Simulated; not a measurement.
# NaCl6YCs2, PBE: a self-consistent calculation at fixed positions

Program: an electronic-structure code (development build), plane waves with its own PAW datasets. The cell is a known structure type with other elements put in, then strained and with its atoms displaced. It was generated, and needn't be a real material.

## Input

Lengths are in Å, energies in eV and positions fractional. Keys for the starting density, mixing and convergence are left out.

```yaml
crystal:
  lattice:
    - [0.126304, 5.462348, 5.175975]
    - [5.76122, -0.224921, 5.5272]
    - [5.456928, 5.50928, 0.079371]
  atoms:
    - { symbol: Na, position: [0.498478, 0.497028, 0.50007] }
    - { symbol: Cl, position: [0.760527, 0.243461, 0.243911] }
    - { symbol: Cl, position: [0.253432, 0.756042, 0.238872] }
    - { symbol: Cl, position: [0.238352, 0.762234, 0.755087] }
    - { symbol: Cl, position: [0.764322, 0.233934, 0.74796] }
    - { symbol: Cl, position: [0.25568, 0.235413, 0.753313] }
    - { symbol: Cl, position: [0.761893, 0.752319, 0.241303] }
    - { symbol: "Y", position: [0.996035, 0.00187, 0.007205] }
    - { symbol: Cs, position: [0.250226, 0.244731, 0.24993] }
    - { symbol: Cs, position: [0.74581, 0.743853, 0.753023] }
kpoints:
  mp_grid: { grid: [3, 3, 3], shift: [0.5, 0.0, 0.5] }
magnetization:
  spin_polarized: false
scf:
  occupations: { method: fermi_dirac }
  lower_state_search: "off"
hamiltonian:
  pseudopotentials: { kind: paw }
  xc: pbe
basis:
  ecutwfc: 420
```

## Result

- Free energy: -23175.0279 eV per cell, -2317.5028 eV per atom (its zero depends on the PAW datasets)
- Energy extrapolated to zero smearing: -23175.0279 eV per cell
- Valence electrons: 80
- k-points at the start of the run: 14
- Spin: not polarised

Electrons near each atom are the smooth valence density's integral over a sphere (radii in Å: Na 1.40, Cl 1.28, Y 1.40, Cs 1.40). The spheres may overlap, only waves up to 11 Å⁻¹ are summed, and the values aren't ionic charges.

| Atom | Electrons |
|---|---|
| Na 1 | 8.24 |
| Cl 2 | 6.23 |
| Cl 3 | 6.22 |
| Cl 4 | 6.22 |
| Cl 5 | 6.22 |
| Cl 6 | 6.25 |
| Cl 7 | 6.25 |
| Y 8 | 8.77 |
| Cs 9 | 6.67 |
| Cs 10 | 6.67 |

Long-wave Fourier components of the smooth valence density, as its integral over the cell times exp(-iG·r), in electrons:

| h k l | d, Å | Re | Im |
|---|---|---|---|
| 0 1 0 | 6.670 | 2.99 | -0.20 |
| 1 1 1 | 6.321 | 1.39 | -0.48 |
| 0 0 1 | 6.193 | 1.96 | -0.33 |
| 1 0 0 | 6.113 | 1.90 | 0.07 |
| 1 0 1 | 5.591 | 15.4 | -0.34 |
| 0 1 1 | 5.531 | 15.4 | 1.02 |
| 1 1 0 | 5.295 | 15.3 | -0.51 |
| 1 -1 0 | 3.990 | 13.7 | -0.30 |
| 1 2 1 | 3.983 | 13.5 | 1.12 |
| 0 1 -1 | 3.940 | 13.5 | 0.46 |
| 1 1 2 | 3.876 | 13.3 | -0.36 |
| 2 1 1 | 3.756 | 13.0 | 1.46 |
| 1 0 -1 | 3.684 | 12.9 | 0.47 |
| 1 -1 1 | 3.453 | -0.74 | 0.04 |

This state isn't known to be the ground state.
